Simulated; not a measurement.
# Sr2RuO4, r2SCAN with spin-orbit coupling: a self-consistent calculation at fixed positions

Program: an electronic-structure code (development build), plane waves with its own PAW datasets. The cell is strained, with displaced atoms. It was generated, and needn't be a real material.

## Input

Lengths are in Å, energies in eV and positions fractional. Keys for the starting density, mixing and convergence are left out.

```yaml
crystal:
  lattice:
    - [-0.001095, 3.870885, 0.00469]
    - [3.87375, -0.001095, -0.007019]
    - [1.9479, 1.927162, -6.395248]
  atoms:
    - { symbol: Sr, position: [0.170419, 0.166091, 0.683123] }
    - { symbol: Sr, position: [0.80217, 0.840411, 0.301443] }
    - { symbol: Ru, position: [0.509942, 0.491762, 0.998925], spin: 2, spin_axis: [0.27997, 0.27699, -0.91918] }
    - { symbol: O, position: [0.498015, 0.03161, 0.009315] }
    - { symbol: O, position: [0.989272, 0.481748, 0.988198] }
    - { symbol: O, position: [0.328903, 0.327657, 0.298949] }
    - { symbol: O, position: [0.6513, 0.627738, 0.681592] }
kpoints:
  mp_grid: { grid: [5, 5, 3], shift: [0.0, 0.0, 0.5] }
magnetization:
  noncollinear: true
  spin_orbit: true
scf:
  occupations: { method: methfessel_paxton, width: 0.1083 }
hamiltonian:
  pseudopotentials: { kind: paw_fr }
  xc: r2scan
basis:
  ecutwfc: 500
```

## Result

- Free energy: -15264.9798 eV per cell, -2180.7114 eV per atom (its zero depends on the PAW datasets)
- Energy extrapolated to zero smearing: -15264.9800 eV per cell
- Valence electrons: 60
- k-points at the start of the run: 75
- Spin: spinor wavefunctions
- Total spin moment of the cell: about (0.6, 0.6, -1.8) μB

Electrons near each atom are the smooth valence density's integral over a sphere (radii in Å: Sr 1.40, Ru 1.40, O 0.95). The spheres may overlap, only waves up to 11 Å⁻¹ are summed, and the values aren't ionic charges. The spin moments are the program's own, under a smooth weight round each atom that overlaps its neighbours', so an atom can show some of a neighbour's spin and they needn't add up to the total.

| Atom | Electrons | Spin moment (x, y, z), μB |
|---|---|---|
| Sr 1 | 8.07 | 0.00, 0.00, -0.01 |
| Sr 2 | 8.10 | 0.00, 0.00, -0.01 |
| Ru 3 | 16.28 | 0.35, 0.35, -1.15 |
| O 4 | 5.86 | 0.11, 0.11, -0.35 |
| O 5 | 5.82 | 0.10, 0.10, -0.34 |
| O 6 | 5.74 | 0.04, 0.04, -0.12 |
| O 7 | 5.70 | 0.03, 0.03, -0.09 |

Long-wave Fourier components of the smooth valence density, as the integral over the cell of the density times exp(-iG·r), in electrons:

| h k l | d, Å | Re | Im |
|---|---|---|---|
| 0 0 1 | 6.394 | 15.4 | -0.34 |
| 0 1 1 | 3.711 | -9.54 | -3.81 |
| 1 0 0 | 3.707 | -11.8 | 1.05 |
| 0 1 0 | 3.704 | -11.0 | -3.06 |
| 1 0 1 | 3.702 | -9.07 | 1.90 |
| 0 0 2 | 3.197 | 4.91 | -1.31 |
| 0 1 2 | 2.872 | -9.15 | -1.48 |
| 1 0 -1 | 2.869 | -9.11 | -0.03 |
| 1 0 2 | 2.862 | -8.58 | 1.96 |
| 0 1 -1 | 2.862 | -9.15 | 0.09 |
| 1 -1 0 | 2.739 | 17.0 | -1.48 |
| 1 1 1 | 2.737 | 16.8 | 3.06 |
| 1 -1 -1 | 2.522 | -6.85 | -1.26 |
| 1 1 2 | 2.517 | -3.25 | -1.15 |

This state isn't known to be the ground state.
